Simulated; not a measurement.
# Ba2Mo2O8, r2SCAN: a self-consistent calculation at fixed positions

Program: an electronic-structure code (development build), plane waves with its own PAW datasets. The cell matches entry 2300459 of the Crystallography Open Database, at 1.009 times its volume per atom.

## Input

Lengths are in Å, energies in eV and positions fractional. Keys for the starting density, mixing and convergence are left out.

```yaml
crystal:
  lattice:
    - [0.0, 5.601407, 0.0]
    - [5.601407, 0.0, 0.0]
    - [2.800704, 2.800704, -6.433662]
  atoms:
    - { symbol: Ba, position: [0.875, 0.625, 0.75] }
    - { symbol: Ba, position: [0.125, 0.375, 0.25] }
    - { symbol: Mo, position: [0.375, 0.125, 0.75] }
    - { symbol: Mo, position: [0.625, 0.875, 0.25] }
    - { symbol: O, position: [0.18532, 0.27827, 0.90008] }
    - { symbol: O, position: [0.77827, 0.9146, 0.40008] }
    - { symbol: O, position: [0.4146, 0.82165, 0.90008] }
    - { symbol: O, position: [0.32165, 0.68532, 0.40008] }
    - { symbol: O, position: [0.81468, 0.72173, 0.09992] }
    - { symbol: O, position: [0.22173, 0.0854, 0.59992] }
    - { symbol: O, position: [0.5854, 0.17835, 0.09992] }
    - { symbol: O, position: [0.67835, 0.31468, 0.59992] }
kpoints:
  mp_grid: { grid: [4, 4, 3], shift: [0.0, 0.0, 0.5] }
magnetization:
  spin_polarized: false
scf:
  occupations: { method: fermi_dirac, width: 0.0471 }
  lower_state_search: "off"
hamiltonian:
  pseudopotentials: { kind: paw }
  xc: r2scan
basis:
  ecutwfc: 500
```

## Result

- Free energy: -26424.6757 eV per cell, -2202.0563 eV per atom (its zero depends on the PAW datasets)
- Energy extrapolated to zero smearing: -26424.6757 eV per cell
- Valence electrons: 96
- k-points at the start of the run: 26
- Spin: not polarised

Electrons near each atom are the smooth valence density's integral over a sphere (radii in Å: Ba 1.40, Mo 1.40, O 0.95). The spheres may overlap, only waves up to 11 Å⁻¹ are summed, and the values aren't ionic charges.

| Atom | Electrons |
|---|---|
| Ba 1 | 7.33 |
| Ba 2 | 7.33 |
| Mo 3 | 14.95 |
| Mo 4 | 14.95 |
| O 5 | 5.82 |
| O 6 | 5.82 |
| O 7 | 5.82 |
| O 8 | 5.82 |
| O 9 | 5.82 |
| O 10 | 5.82 |
| O 11 | 5.82 |
| O 12 | 5.82 |

Long-wave Fourier components of the smooth valence density, as its integral over the cell times exp(-iG·r), in electrons:

| h k l | d, Å | Re | Im |
|---|---|---|---|
| 0 1 0 | 5.136 | 14.1 | 0.00 |
| 0 1 1 | 5.136 | 14.1 | 0.00 |
| 1 0 0 | 5.136 | -14.1 | 0.00 |
| 1 0 1 | 5.136 | 14.1 | 0.00 |
| 0 1 -1 | 3.405 | -16.2 | 0.00 |
| 1 0 2 | 3.405 | 16.2 | 0.00 |
| 1 0 -1 | 3.405 | -16.2 | 0.00 |
| 0 1 2 | 3.405 | -16.2 | 0.00 |
| 1 1 0 | 3.373 | -27.3 | 0.00 |
| 1 1 2 | 3.373 | 27.3 | 0.00 |
| 1 -1 1 | 3.373 | 27.3 | 0.00 |
| 1 -1 -1 | 3.373 | -27.3 | 0.00 |
| 0 0 2 | 3.217 | -12.0 | 0.00 |
| 0 2 1 | 2.801 | 5.63 | 0.00 |

This state isn't known to be the ground state.
